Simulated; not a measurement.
# LuB2Rh3, revPBE with spin-orbit coupling: a self-consistent calculation at fixed positions

Program: an electronic-structure code (development build), plane waves with its own PAW datasets. The cell is a known structure type with other elements put in, at an estimated volume. It was generated, and needn't be a real material.

## Input

Lengths are in Å, energies in eV and positions fractional. Keys for the starting density, mixing and convergence are left out.

```yaml
crystal:
  lattice:
    - [5.051408, 0.0, 0.0]
    - [-2.525704, 4.374647, 0.0]
    - [0.0, 0.0, 3.091555]
  atoms:
    - { symbol: Lu, position: [0.0, 0.0, 0.0] }
    - { symbol: B, position: [0.3333, 0.6667, 0.0] }
    - { symbol: B, position: [0.6666, 0.3333, 0.0] }
    - { symbol: Rh, position: [0.5, 0.0, 0.5], spin: 1, spin_axis: [0.0, 0.0, 1.0] }
    - { symbol: Rh, position: [0.5, 0.5, 0.5], spin: 1, spin_axis: [0.0, 0.0, 1.0] }
    - { symbol: Rh, position: [0.0, 0.5, 0.5], spin: 1, spin_axis: [0.0, 0.0, 1.0] }
kpoints:
  mp_grid: { grid: [4, 4, 6], shift: [0.0, 0.0, 0.0] }
magnetization:
  noncollinear: true
  spin_orbit: true
scf:
  occupations: { method: fermi_dirac, width: 0.0226 }
hamiltonian:
  pseudopotentials: { kind: paw_fr }
  xc: revpbe
basis:
  ecutwfc: 420
```

## Result

- Free energy: -34304.5445 eV per cell, -5717.4241 eV per atom (its zero depends on the PAW datasets)
- Energy extrapolated to zero smearing: -34304.5436 eV per cell
- Valence electrons: 82
- k-points at the start of the run: 40
- Spin: spinor wavefunctions, with every site's spin moment under 0.01 μB

Electrons near each atom are the smooth valence density's integral over a sphere (radii in Å: Lu 1.40, B 1.15, Rh 1.40). The spheres may overlap, only waves up to 11 Å⁻¹ are summed, and the values aren't ionic charges.

| Atom | Electrons |
|---|---|
| Lu 1 | 23.10 |
| B 2 | 3.36 |
| B 3 | 3.36 |
| Rh 4 | 17.12 |
| Rh 5 | 17.12 |
| Rh 6 | 17.12 |

Long-wave Fourier components of the smooth valence density, as its integral over the cell times exp(-iG·r), in electrons:

| h k l | d, Å | Re | Im |
|---|---|---|---|
| 1 0 0 | 4.375 | 4.89 | 0.00 |
| 1 -1 0 | 4.375 | 4.89 | 0.00 |
| 0 1 0 | 4.375 | 4.89 | 0.00 |
| 0 0 1 | 3.092 | -12.5 | 0.00 |
| 2 -1 0 | 2.526 | 8.12 | 0.00 |
| 1 1 0 | 2.526 | 8.12 | 0.00 |
| 1 -2 0 | 2.526 | 8.12 | 0.00 |
| 1 0 1 | 2.525 | 23.4 | 0.00 |
| 1 0 -1 | 2.525 | 23.4 | 0.00 |
| 1 -1 1 | 2.525 | 23.4 | 0.00 |
| 1 -1 -1 | 2.525 | 23.4 | 0.00 |
| 0 1 1 | 2.525 | 23.4 | 0.00 |
| 0 1 -1 | 2.525 | 23.4 | 0.00 |
| 2 0 0 | 2.187 | 35.7 | 0.00 |

This state isn't known to be the ground state.
